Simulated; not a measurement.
# Tl4Hf2S6Cl, r2SCAN: a self-consistent calculation at fixed positions

Program: an electronic-structure code (development build), plane waves with its own PAW datasets. The cell is a crystal's, with a point defect. It was generated, and needn't be a real material.

## Input

Lengths are in Å, energies in eV and positions fractional. Keys for the starting density, mixing and convergence are left out.

```yaml
crystal:
  lattice:
    - [8.386167, -0.02968, 0.056375]
    - [-0.014126, 3.958747, -0.028013]
    - [-1.340798, -0.07102, 10.879146]
  atoms:
    - { symbol: Tl, position: [0.080467, 0.228812, 0.653464] }
    - { symbol: Tl, position: [0.941102, 0.729485, 0.342385] }
    - { symbol: Tl, position: [0.727064, 0.226597, 0.00872] }
    - { symbol: Tl, position: [0.259612, 0.755147, 0.005561] }
    - { symbol: Hf, position: [0.399176, 0.238741, 0.334804] }
    - { symbol: Hf, position: [0.588215, 0.76239, 0.670585] }
    - { symbol: S, position: [0.137459, 0.240535, 0.191075] }
    - { symbol: S, position: [0.866463, 0.764167, 0.809815] }
    - { symbol: S, position: [0.471116, 0.262488, 0.800695] }
    - { symbol: S, position: [0.538924, 0.74751, 0.21016] }
    - { symbol: S, position: [0.702752, 0.260076, 0.516665] }
    - { symbol: S, position: [0.308215, 0.757761, 0.488956] }
    - { symbol: Cl, position: [0.706224, 0.269654, 0.260804] }
kpoints:
  mp_grid: { grid: [2, 5, 2], shift: [0.0, 0.0, 0.5] }
magnetization:
  spin_polarized: false
scf:
  occupations: { method: fermi_dirac }
  lower_state_search: "off"
hamiltonian:
  pseudopotentials: { kind: paw }
  xc: r2scan
total_charge: -1
basis:
  ecutwfc: 500
```

## Result

- Free energy: -83821.6167 eV per cell, -6447.8167 eV per atom (its zero depends on the PAW datasets)
- Energy extrapolated to zero smearing: -83821.6089 eV per cell
- Valence electrons: 148
- k-points at the start of the run: 10
- Spin: not polarised

Electrons near each atom are the smooth valence density's integral over a sphere (radii in Å: Tl 1.40, Hf 1.40, S 1.32, Cl 1.28). The spheres may overlap, only waves up to 11 Å⁻¹ are summed, and the values aren't ionic charges.

| Atom | Electrons |
|---|---|
| Tl 1 | 11.14 |
| Tl 2 | 11.22 |
| Tl 3 | 11.20 |
| Tl 4 | 11.16 |
| Hf 5 | 23.64 |
| Hf 6 | 23.56 |
| S 7 | 5.29 |
| S 8 | 5.23 |
| S 9 | 5.31 |
| S 10 | 5.41 |
| S 11 | 5.27 |
| S 12 | 5.32 |
| Cl 13 | 6.42 |

Long-wave Fourier components of the smooth valence density, as its integral over the cell times exp(-iG·r), in electrons:

| h k l | d, Å | Re | Im |
|---|---|---|---|
| 0 0 1 | 10.887 | -18.3 | -7.45 |
| 1 0 0 | 8.330 | -30.0 | 3.46 |
| 1 0 -1 | 7.019 | 23.8 | 1.42 |
| 1 0 1 | 6.274 | -6.23 | 1.30 |
| 0 0 2 | 5.444 | -21.4 | -0.19 |
| 1 0 -2 | 4.819 | 0.79 | -5.41 |
| 1 0 2 | 4.333 | 21.3 | -4.52 |
| 2 0 0 | 4.165 | 4.64 | -4.23 |
| 2 0 -1 | 4.050 | -54.1 | -7.83 |
| 0 1 0 | 3.958 | 4.18 | -4.66 |
| 2 0 1 | 3.748 | 8.22 | 3.99 |
| 0 1 -1 | 3.737 | 23.9 | -1.36 |
| 0 1 1 | 3.704 | -23.4 | 3.10 |
| 0 0 3 | 3.629 | 53.3 | 1.79 |

This state isn't known to be the ground state.
